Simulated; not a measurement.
# Fe, a composed functional: a self-consistent calculation at fixed positions

Program: an electronic-structure code (development build), plane waves with its own PAW datasets. The system is an isolated atom, molecule or cluster in a periodic box.

## Input

Lengths are in Å, energies in eV and positions fractional. Keys for the starting density, mixing and convergence are left out.

```yaml
crystal:
  lattice:
    - [10.369919, 0.0, 0.0]
    - [0.0, 9.833158, 0.0]
    - [0.0, 0.0, 9.701961]
  atoms:
    - { symbol: Fe, position: [0.876987, 0.695565, 0.368145] }
kpoints:
  mp_grid: { grid: [1, 1, 1], shift: [0.0, 0.0, 0.0] }
magnetization:
  spin_polarized: false
scf:
  occupations: { method: fermi_dirac }
  lower_state_search: "off"
hamiltonian:
  pseudopotentials: { kind: paw }
  xc: { exchange: { b88: 0.39, rpbe: 0.61 }, correlation: pbe }
basis:
  ecutwfc: 420
```

## Result

- Free energy: -4479.0742 eV per cell, -4479.0742 eV per atom (its zero depends on the PAW datasets)
- Energy extrapolated to zero smearing: -4478.6933 eV per cell
- Valence electrons: 16
- k-points at the start of the run: 1
- Spin: not polarised

Electrons near each atom are the smooth valence density's integral over a sphere (radii in Å: Fe 1.40). The spheres may overlap, only waves up to 11 Å⁻¹ are summed, and the values aren't ionic charges.

| Atom | Electrons |
|---|---|
| Fe 1 | 14.79 |

Long-wave Fourier components of the smooth valence density, as its integral over the cell times exp(-iG·r), in electrons:

| h k l | d, Å | Re | Im |
|---|---|---|---|
| 1 0 0 | 10.370 | 11.0 | 10.8 |
| 0 1 0 | 9.833 | -5.15 | 14.5 |
| 0 0 1 | 9.702 | -10.4 | -11.3 |
| 1 1 0 | 7.135 | -13.3 | 6.53 |
| 1 -1 0 | 7.135 | 6.19 | -13.5 |
| 1 0 1 | 7.085 | 0.45 | -14.8 |
| 1 0 -1 | 7.085 | -14.8 | 0.82 |
| 0 1 1 | 6.906 | 13.6 | -5.75 |
| 0 1 -1 | 6.906 | -6.90 | -13.1 |
| 1 1 1 | 5.748 | 13.3 | 5.20 |
| 1 1 -1 | 5.748 | 4.04 | -13.7 |
| 1 -1 1 | 5.748 | -13.6 | 4.38 |
| 1 -1 -1 | 5.748 | 5.54 | 13.2 |
| 2 0 0 | 5.185 | 0.35 | 14.0 |

This state isn't known to be the ground state.
